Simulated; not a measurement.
# Sn4Zn2S8, a composed functional: a self-consistent calculation at fixed positions

Program: an electronic-structure code (development build), plane waves with its own PAW datasets. The cell is a known structure type with other elements put in, at an estimated volume. It was generated, and needn't be a real material.

## Input

Lengths are in Å, energies in eV and positions fractional. Keys for the starting density, mixing and convergence are left out.

```yaml
crystal:
  lattice:
    - [0.0, 5.333411, 5.333411]
    - [5.333411, 0.0, 5.333411]
    - [5.333411, 5.333411, 0.0]
  atoms:
    - { symbol: Sn, position: [0.0, 0.0, 0.0] }
    - { symbol: Sn, position: [0.5, 0.0, 0.0] }
    - { symbol: Sn, position: [0.0, 0.0, 0.5] }
    - { symbol: Sn, position: [0.0, 0.5, 0.0] }
    - { symbol: Zn, position: [0.375, 0.375, 0.375] }
    - { symbol: Zn, position: [0.625, 0.625, 0.625] }
    - { symbol: S, position: [0.235, 0.235, 0.235] }
    - { symbol: S, position: [0.205, 0.765, 0.765] }
    - { symbol: S, position: [0.235, 0.235, 0.795] }
    - { symbol: S, position: [0.765, 0.205, 0.765] }
    - { symbol: S, position: [0.795, 0.235, 0.235] }
    - { symbol: S, position: [0.765, 0.765, 0.765] }
    - { symbol: S, position: [0.235, 0.795, 0.235] }
    - { symbol: S, position: [0.765, 0.765, 0.205] }
kpoints:
  mp_grid: { grid: [3, 3, 3], shift: [0.0, 0.0, 0.0] }
magnetization:
  spin_polarized: false
scf:
  occupations: { method: fermi_dirac, width: 0.0428 }
  lower_state_search: "off"
hamiltonian:
  pseudopotentials: { kind: paw }
  xc: { exchange: pbe, correlation: pbe }
basis:
  ecutwfc: 420
```

## Result

- Free energy: -37952.6498 eV per cell, -2710.9036 eV per atom (its zero depends on the PAW datasets)
- Energy extrapolated to zero smearing: -37952.6213 eV per cell
- Valence electrons: 128
- k-points at the start of the run: 4
- Spin: not polarised

Electrons near each atom are the smooth valence density's integral over a sphere (radii in Å: Sn 1.40, Zn 1.40, S 1.32). The spheres may overlap, only waves up to 11 Å⁻¹ are summed, and the values aren't ionic charges.

| Atom | Electrons |
|---|---|
| Sn 1 | 12.45 |
| Sn 2 | 12.45 |
| Sn 3 | 12.45 |
| Sn 4 | 12.45 |
| Zn 5 | 10.93 |
| Zn 6 | 10.93 |
| S 7 | 5.44 |
| S 8 | 5.44 |
| S 9 | 5.44 |
| S 10 | 5.44 |
| S 11 | 5.44 |
| S 12 | 5.44 |
| S 13 | 5.44 |
| S 14 | 5.44 |

Long-wave Fourier components of the smooth valence density, as its integral over the cell times exp(-iG·r), in electrons:

| h k l | d, Å | Re | Im |
|---|---|---|---|
| 0 0 1 | 6.159 | 14.1 | 0.00 |
| 0 1 0 | 6.159 | 14.1 | 0.00 |
| 1 0 0 | 6.159 | 14.1 | 0.00 |
| 1 1 1 | 6.159 | -14.1 | 0.00 |
| 0 1 -1 | 3.771 | 19.6 | 0.00 |
| 1 0 -1 | 3.771 | 19.6 | 0.00 |
| 1 1 2 | 3.771 | -19.6 | 0.00 |
| 1 2 1 | 3.771 | -19.6 | 0.00 |
| 1 -1 0 | 3.771 | 19.6 | 0.00 |
| 2 1 1 | 3.771 | -19.6 | 0.00 |
| 1 1 -1 | 3.216 | -28.2 | 0.00 |
| 1 2 0 | 3.216 | 28.2 | 0.00 |
| 2 1 0 | 3.216 | 28.2 | 0.00 |
| 2 2 1 | 3.216 | 28.2 | 0.00 |

This state isn't known to be the ground state.
